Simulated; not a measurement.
# Y4Mn4O12, PBE: a self-consistent calculation at fixed positions

Program: an electronic-structure code (development build), plane waves with its own PAW datasets. The cell matches entry 2300162 of the Crystallography Open Database, at 1.003 times its volume per atom.

## Input

Lengths are in Å, energies in eV and positions fractional. Keys for the starting density, mixing and convergence are left out.

```yaml
crystal:
  lattice:
    - [3.6332542, 0.0, 11.36333376]
    - [-1.8166321, 3.14649296, 0.0]
    - [3.6332542, 0.0, -11.36333376]
  atoms:
    - { symbol: "Y", position: [0.0, 0.0, 0.0] }
    - { symbol: "Y", position: [0.5, 0.0, 0.5] }
    - { symbol: "Y", position: [0.25, 0.0, 0.75] }
    - { symbol: "Y", position: [0.75, 0.0, 0.25] }
    - { symbol: Mn, position: [0.291665, 0.66667, 0.041665] }
    - { symbol: Mn, position: [0.791665, 0.66667, 0.541665] }
    - { symbol: Mn, position: [0.20833, 0.33333, 0.45833] }
    - { symbol: Mn, position: [0.70833, 0.33333, 0.95833] }
    - { symbol: O, position: [0.125, 0.0, 0.875] }
    - { symbol: O, position: [0.625, 0.0, 0.375] }
    - { symbol: O, position: [0.375, 0.0, 0.625] }
    - { symbol: O, position: [0.875, 0.0, 0.125] }
    - { symbol: O, position: [0.2102, 0.66667, 0.12313] }
    - { symbol: O, position: [0.7102, 0.66667, 0.62313] }
    - { symbol: O, position: [0.126865, 0.33333, 0.539795] }
    - { symbol: O, position: [0.626865, 0.33333, 0.039795] }
    - { symbol: O, position: [0.37313, 0.66667, 0.9602] }
    - { symbol: O, position: [0.87313, 0.66667, 0.4602] }
    - { symbol: O, position: [0.2898, 0.33334, 0.37687] }
    - { symbol: O, position: [0.7898, 0.33334, 0.87687] }
kpoints:
  mp_grid: { grid: [3, 6, 3], shift: [0.0, 0.0, 0.0] }
magnetization:
  spin_polarized: true
scf:
  occupations: { method: fermi_dirac }
hamiltonian:
  pseudopotentials: { kind: paw }
  xc: pbe
basis:
  ecutwfc: 420
```

## Result

- Free energy: -37822.3854 eV per cell, -1891.1193 eV per atom (its zero depends on the PAW datasets)
- Energy extrapolated to zero smearing: -37822.3725 eV per cell
- Valence electrons: 176
- k-points at the start of the run: 28 (the crystal's symmetry wasn't imposed)
- Spin: collinear
- Total spin moment of the cell: about 0.0 μB

Electrons near each atom are the smooth valence density's integral over a sphere (radii in Å: Y 1.40, Mn 1.40, O 0.95). The spheres may overlap, only waves up to 11 Å⁻¹ are summed, and the values aren't ionic charges. The spin moments are the program's own, from other spheres that don't overlap.

| Atom | Electrons | Spin moment, μB |
|---|---|---|
| Y 1 | 8.93 | 0.00 |
| Y 2 | 8.93 | 0.00 |
| Y 3 | 8.93 | 0.00 |
| Y 4 | 8.93 | 0.00 |
| Mn 5 | 14.96 | 3.02 |
| Mn 6 | 14.96 | -3.02 |
| Mn 7 | 14.96 | -3.02 |
| Mn 8 | 14.96 | 3.02 |
| O 9 | 5.61 | 0.02 |
| O 10 | 5.61 | -0.02 |
| O 11 | 5.61 | -0.02 |
| O 12 | 5.61 | 0.02 |
| O 13 | 5.77 | 0.03 |
| O 14 | 5.77 | -0.03 |
| O 15 | 5.77 | -0.03 |
| O 16 | 5.77 | 0.03 |
| O 17 | 5.77 | 0.03 |
| O 18 | 5.77 | -0.03 |
| O 19 | 5.77 | -0.03 |
| O 20 | 5.77 | 0.03 |

Long-wave Fourier components of the smooth valence density, as its integral over the cell times exp(-iG·r), in electrons:

| h k l | d, Å | Re | Im |
|---|---|---|---|
| 2 0 -2 | 5.682 | -20.4 | 0.00 |
| 1 -1 1 | 3.147 | 1.02 | 0.00 |
| 0 1 0 | 3.147 | 1.02 | 0.00 |
| 1 0 1 | 3.147 | 1.02 | 0.00 |
| 0 1 -2 | 3.032 | -52.3 | 0.00 |
| 2 -1 0 | 3.032 | 52.3 | 0.00 |
| 1 1 -1 | 3.032 | 52.3 | 0.00 |
| 1 -1 -1 | 3.032 | -52.3 | 0.00 |
| 2 0 0 | 3.032 | -52.3 | 0.00 |
| 0 0 2 | 3.032 | 52.3 | 0.00 |
| 4 0 -4 | 2.841 | 56.6 | 0.00 |
| 1 1 -3 | 2.753 | 13.6 | 0.00 |
| 3 -1 -1 | 2.753 | 13.6 | 0.00 |
| 2 1 -2 | 2.753 | 13.6 | 0.00 |

This state isn't known to be the ground state.
